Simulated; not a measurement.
# GeAg2Sn2, a composed functional: a self-consistent calculation at fixed positions

Program: an electronic-structure code (development build), plane waves with its own PAW datasets. The cell is a known structure type with other elements put in, then strained and with its atoms displaced. It was generated, and needn't be a real material.

## Input

Lengths are in Å, energies in eV and positions fractional. Keys for the starting density, mixing and convergence are left out.

```yaml
crystal:
  lattice:
    - [-0.035764, 4.562417, 0.027195]
    - [4.61214, -0.035764, -0.033261]
    - [2.32743, 2.231241, -5.398782]
  atoms:
    - { symbol: Ge, position: [0.974816, 0.978519, 0.021497] }
    - { symbol: Ag, position: [0.742958, 0.256425, 0.49103] }
    - { symbol: Ag, position: [0.212759, 0.705451, 0.506542] }
    - { symbol: Sn, position: [0.386129, 0.395068, 0.23966] }
    - { symbol: Sn, position: [0.625745, 0.615696, 0.73138] }
kpoints:
  mp_grid: { grid: [3, 3, 2], shift: [0, 0, 0] }
magnetization:
  spin_polarized: false
scf:
  occupations: { method: fermi_dirac }
hamiltonian:
  pseudopotentials: { kind: paw }
  xc:
    exchange: pbe
    correlation: pbe
    exx: { coeff: 0.403, omega: 0.323 }
basis:
  ecutwfc: 420
```

## Result

The hybrid ran on the mesh above. Its free energy and density were then corrected to a 4×4×4 mesh, by adding the change that a PBE run showed between the two meshes.

- Free energy: -31546.9719 eV per cell, -6309.3944 eV per atom (its zero depends on the PAW datasets)
- Valence electrons: 80
- k-points at the start of the run: 10
- Spin: not polarised

Electrons near each atom are the smooth valence density's integral over a sphere (radii in Å: Ge 1.40, Ag 1.40, Sn 1.40). The spheres may overlap, only waves up to 11 Å⁻¹ are summed, and the values aren't ionic charges.

| Atom | Electrons |
|---|---|
| Ge 1 | 12.28 |
| Ag 2 | 18.29 |
| Ag 3 | 18.32 |
| Sn 4 | 12.37 |
| Sn 5 | 12.44 |

Long-wave Fourier components of the smooth valence density, as its integral over the cell times exp(-iG·r), in electrons:

| h k l | d, Å | Re | Im |
|---|---|---|---|
| 0 0 1 | 5.395 | -21.7 | -1.91 |
| 0 1 1 | 4.263 | 1.81 | -0.30 |
| 1 0 0 | 4.220 | -1.11 | 2.73 |
| 0 1 0 | 4.218 | -9.61 | 1.45 |
| 1 0 1 | 4.184 | -3.85 | -0.68 |
| 1 -1 0 | 3.268 | 0.59 | -0.35 |
| 1 1 1 | 3.218 | 1.74 | -4.97 |
| 0 1 2 | 2.856 | 20.0 | 0.36 |
| 1 0 -1 | 2.841 | 16.2 | 0.82 |
| 1 -1 -1 | 2.819 | 31.8 | 1.87 |
| 0 1 -1 | 2.817 | 23.9 | 1.75 |
| 1 0 2 | 2.808 | 20.6 | 0.64 |
| 1 -1 1 | 2.773 | 33.2 | -0.32 |
| 1 1 2 | 2.766 | 29.0 | 6.29 |

This state isn't known to be the ground state.
